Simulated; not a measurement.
# Ni2Co4Se8, r2SCAN: a self-consistent calculation at fixed positions

Program: an electronic-structure code (development build), plane waves with its own PAW datasets. The cell is a known structure type with other elements put in, at an estimated volume. It was generated, and needn't be a real material.

## Input

Lengths are in Å, energies in eV and positions fractional. Keys for the starting density, mixing and convergence are left out.

```yaml
crystal:
  lattice:
    - [0.0, 4.970192, 4.970192]
    - [4.970192, 0.0, 4.970192]
    - [4.970192, 4.970192, 0.0]
  atoms:
    - { symbol: Ni, position: [0.125, 0.125, 0.125] }
    - { symbol: Ni, position: [0.875, 0.875, 0.875] }
    - { symbol: Co, position: [0.5, 0.5, 0.5] }
    - { symbol: Co, position: [0.0, 0.5, 0.5] }
    - { symbol: Co, position: [0.5, 0.5, 0.0] }
    - { symbol: Co, position: [0.5, 0.0, 0.5] }
    - { symbol: Se, position: [0.258, 0.258, 0.258] }
    - { symbol: Se, position: [0.274, 0.742, 0.742] }
    - { symbol: Se, position: [0.258, 0.258, 0.726] }
    - { symbol: Se, position: [0.742, 0.274, 0.742] }
    - { symbol: Se, position: [0.726, 0.258, 0.258] }
    - { symbol: Se, position: [0.742, 0.742, 0.742] }
    - { symbol: Se, position: [0.258, 0.726, 0.258] }
    - { symbol: Se, position: [0.742, 0.742, 0.274] }
kpoints:
  mp_grid: { grid: [3, 3, 3], shift: [0.0, 0.0, 0.0] }
magnetization:
  spin_polarized: false
scf:
  occupations: { method: fermi_dirac }
  lower_state_search: "off"
hamiltonian:
  pseudopotentials: { kind: paw }
  xc: r2scan
basis:
  ecutwfc: 500
```

## Result

- Free energy: -76046.9062 eV per cell, -5431.9219 eV per atom (its zero depends on the PAW datasets)
- Energy extrapolated to zero smearing: -76046.7926 eV per cell
- Valence electrons: 232
- k-points at the start of the run: 4
- Spin: not polarised

Electrons near each atom are the smooth valence density's integral over a sphere (radii in Å: Ni 1.38, Co 1.39, Se 1.40). The spheres may overlap, only waves up to 11 Å⁻¹ are summed, and the values aren't ionic charges.

| Atom | Electrons |
|---|---|
| Ni 1 | 17.95 |
| Ni 2 | 17.95 |
| Co 3 | 16.94 |
| Co 4 | 16.94 |
| Co 5 | 16.94 |
| Co 6 | 16.94 |
| Se 7 | 15.17 |
| Se 8 | 15.17 |
| Se 9 | 15.17 |
| Se 10 | 15.17 |
| Se 11 | 15.17 |
| Se 12 | 15.17 |
| Se 13 | 15.17 |
| Se 14 | 15.17 |

Long-wave Fourier components of the smooth valence density, as its integral over the cell times exp(-iG·r), in electrons:

| h k l | d, Å | Re | Im |
|---|---|---|---|
| 0 0 1 | 5.739 | -16.1 | 0.00 |
| 0 1 0 | 5.739 | -16.1 | 0.00 |
| 1 0 0 | 5.739 | -16.1 | 0.00 |
| 1 1 1 | 5.739 | 16.1 | 0.00 |
| 0 1 -1 | 3.514 | 30.0 | 0.00 |
| 1 0 -1 | 3.514 | 30.0 | 0.00 |
| 1 1 2 | 3.514 | -30.0 | 0.00 |
| 1 2 1 | 3.514 | -30.0 | 0.00 |
| 1 -1 0 | 3.514 | 30.0 | 0.00 |
| 2 1 1 | 3.514 | -30.0 | 0.00 |
| 0 1 2 | 2.997 | -42.2 | 0.00 |
| 0 2 1 | 2.997 | -42.2 | 0.00 |
| 1 0 2 | 2.997 | -42.2 | 0.00 |
| 1 1 -1 | 2.997 | 42.2 | 0.00 |

This state isn't known to be the ground state.
